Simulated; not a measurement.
# B2O6Li2Cd2, PBE with spin-orbit coupling: a self-consistent calculation at fixed positions

Program: an electronic-structure code (development build), plane waves with its own PAW datasets. The cell is strained, with displaced atoms. It was generated, and needn't be a real material.

## Input

Lengths are in Å, energies in eV and positions fractional. Keys for the starting density, mixing and convergence are left out.

```yaml
crystal:
  lattice:
    - [1.963429, 4.076726, 2.587199]
    - [6.034475, -0.010609, 0.022097]
    - [-0.051785, 0.199239, -5.264555]
  atoms:
    - { symbol: B, position: [0.207204, 0.733934, 0.935075] }
    - { symbol: B, position: [0.802233, 0.273623, 0.069142] }
    - { symbol: O, position: [0.371496, 0.820397, 0.858686] }
    - { symbol: O, position: [0.627869, 0.18051, 0.138754] }
    - { symbol: O, position: [0.266262, 0.697921, 0.218181] }
    - { symbol: O, position: [0.740582, 0.287625, 0.774269] }
    - { symbol: Li, position: [0.432888, 0.324991, 0.361947] }
    - { symbol: Li, position: [0.566662, 0.661621, 0.633001] }
    - { symbol: Cd, position: [0.160873, 0.232341, 0.749614] }
    - { symbol: Cd, position: [0.847652, 0.762823, 0.259249] }
    - { symbol: O, position: [0.045161, 0.321616, 0.281947] }
    - { symbol: O, position: [0.958704, 0.672244, 0.713419] }
kpoints:
  mp_grid: { grid: [4, 4, 4], shift: [0.5, 0.5, 0.5] }
magnetization:
  noncollinear: true
  spin_orbit: true
scf:
  occupations: { method: fermi_dirac }
hamiltonian:
  pseudopotentials: { kind: paw_fr }
  xc: pbe
basis:
  ecutwfc: 420
```

## Result

- Free energy: -20648.5375 eV per cell, -1720.7115 eV per atom (its zero depends on the PAW datasets)
- Energy extrapolated to zero smearing: -20648.5375 eV per cell
- Valence electrons: 88
- k-points at the start of the run: 32
- Spin: spinor wavefunctions, with every site's spin moment under 0.01 μB

Electrons near each atom are the smooth valence density's integral over a sphere (radii in Å: B 1.15, O 0.95, Li 1.40, Cd 1.40). The spheres may overlap, only waves up to 11 Å⁻¹ are summed, and the values aren't ionic charges.

| Atom | Electrons |
|---|---|
| B 1 | 5.16 |
| B 2 | 5.05 |
| O 3 | 5.89 |
| O 4 | 5.85 |
| O 5 | 5.87 |
| O 6 | 5.83 |
| Li 7 | 3.82 |
| Li 8 | 3.68 |
| Cd 9 | 18.75 |
| Cd 10 | 18.73 |
| O 11 | 5.86 |
| O 12 | 5.80 |

Long-wave Fourier components of the smooth valence density, as its integral over the cell times exp(-iG·r), in electrons:

| h k l | d, Å | Re | Im |
|---|---|---|---|
| 0 1 0 | 5.476 | -3.06 | -0.30 |
| 0 0 1 | 4.556 | 5.89 | 0.01 |
| 1 0 -1 | 4.354 | -23.5 | -0.52 |
| 1 1 0 | 4.304 | -14.2 | 0.35 |
| 1 0 0 | 4.175 | 16.7 | -0.62 |
| 1 1 -1 | 3.910 | -15.5 | -0.54 |
| 0 1 1 | 3.908 | 24.5 | -0.07 |
| 0 1 -1 | 3.201 | -14.5 | -1.38 |
| 1 -1 -1 | 3.060 | -6.98 | 0.67 |
| 1 2 0 | 2.920 | -15.0 | -0.11 |
| 1 -1 0 | 2.801 | 5.45 | -0.47 |
| 0 2 0 | 2.738 | -46.3 | -1.62 |
| 1 1 1 | 2.683 | 26.1 | -0.49 |
| 1 0 -2 | 2.631 | -23.6 | -0.15 |

This state isn't known to be the ground state.
